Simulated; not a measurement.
# Pb3Y, PBE: a self-consistent calculation at fixed positions

Program: an electronic-structure code (development build), plane waves with its own PAW datasets. The cell is strained, with displaced atoms. It was generated, and needn't be a real material.

## Input

Lengths are in Å, energies in eV and positions fractional. Keys for the starting density, mixing and convergence are left out.

```yaml
crystal:
  lattice:
    - [4.769678, -0.012297, -0.043065]
    - [-0.012297, 4.895025, -0.144296]
    - [-0.043065, -0.144296, 4.874052]
  atoms:
    - { symbol: Pb, position: [0.986796, 0.511617, 0.509623] }
    - { symbol: Pb, position: [0.505407, 0.989108, 0.507796] }
    - { symbol: Pb, position: [0.503241, 0.50961, 0.990962] }
    - { symbol: "Y", position: [0.002429, 0.004592, 0.009928] }
kpoints:
  mp_grid: { grid: [4, 4, 4], shift: [0.5, 0.0, 0.5] }
magnetization:
  spin_polarized: false
scf:
  occupations: { method: fermi_dirac }
  lower_state_search: "off"
hamiltonian:
  pseudopotentials: { kind: paw }
  xc: pbe
basis:
  ecutwfc: 420
```

## Result

- Free energy: -39569.0677 eV per cell, -9892.2669 eV per atom (its zero depends on the PAW datasets)
- Energy extrapolated to zero smearing: -39569.0330 eV per cell
- Valence electrons: 53
- k-points at the start of the run: 32
- Spin: not polarised

Electrons near each atom are the smooth valence density's integral over a sphere (radii in Å: Pb 1.40, Y 1.40). The spheres may overlap, only waves up to 11 Å⁻¹ are summed, and the values aren't ionic charges.

| Atom | Electrons |
|---|---|
| Pb 1 | 12.07 |
| Pb 2 | 12.07 |
| Pb 3 | 12.07 |
| Y 4 | 8.80 |

Long-wave Fourier components of the smooth valence density, as its integral over the cell times exp(-iG·r), in electrons:

| h k l | d, Å | Re | Im |
|---|---|---|---|
| 0 1 0 | 4.888 | -2.85 | 1.94 |
| 0 0 1 | 4.867 | -2.88 | 1.29 |
| 1 0 0 | 4.769 | -2.90 | 1.33 |
| 0 1 -1 | 3.556 | -2.47 | 0.10 |
| 1 0 -1 | 3.438 | -2.47 | -0.15 |
| 1 -1 0 | 3.424 | -2.44 | -0.04 |
| 1 1 0 | 3.404 | -2.60 | -1.30 |
| 1 0 1 | 3.376 | -2.61 | -1.63 |
| 0 1 1 | 3.352 | -2.69 | -1.75 |
| 1 1 -1 | 2.863 | 26.1 | 0.22 |
| 1 -1 1 | 2.838 | 25.8 | 0.05 |
| 1 -1 -1 | 2.764 | 24.9 | 1.33 |
| 1 1 1 | 2.721 | 24.6 | -1.08 |
| 0 2 0 | 2.444 | 21.3 | -0.97 |

This state isn't known to be the ground state.
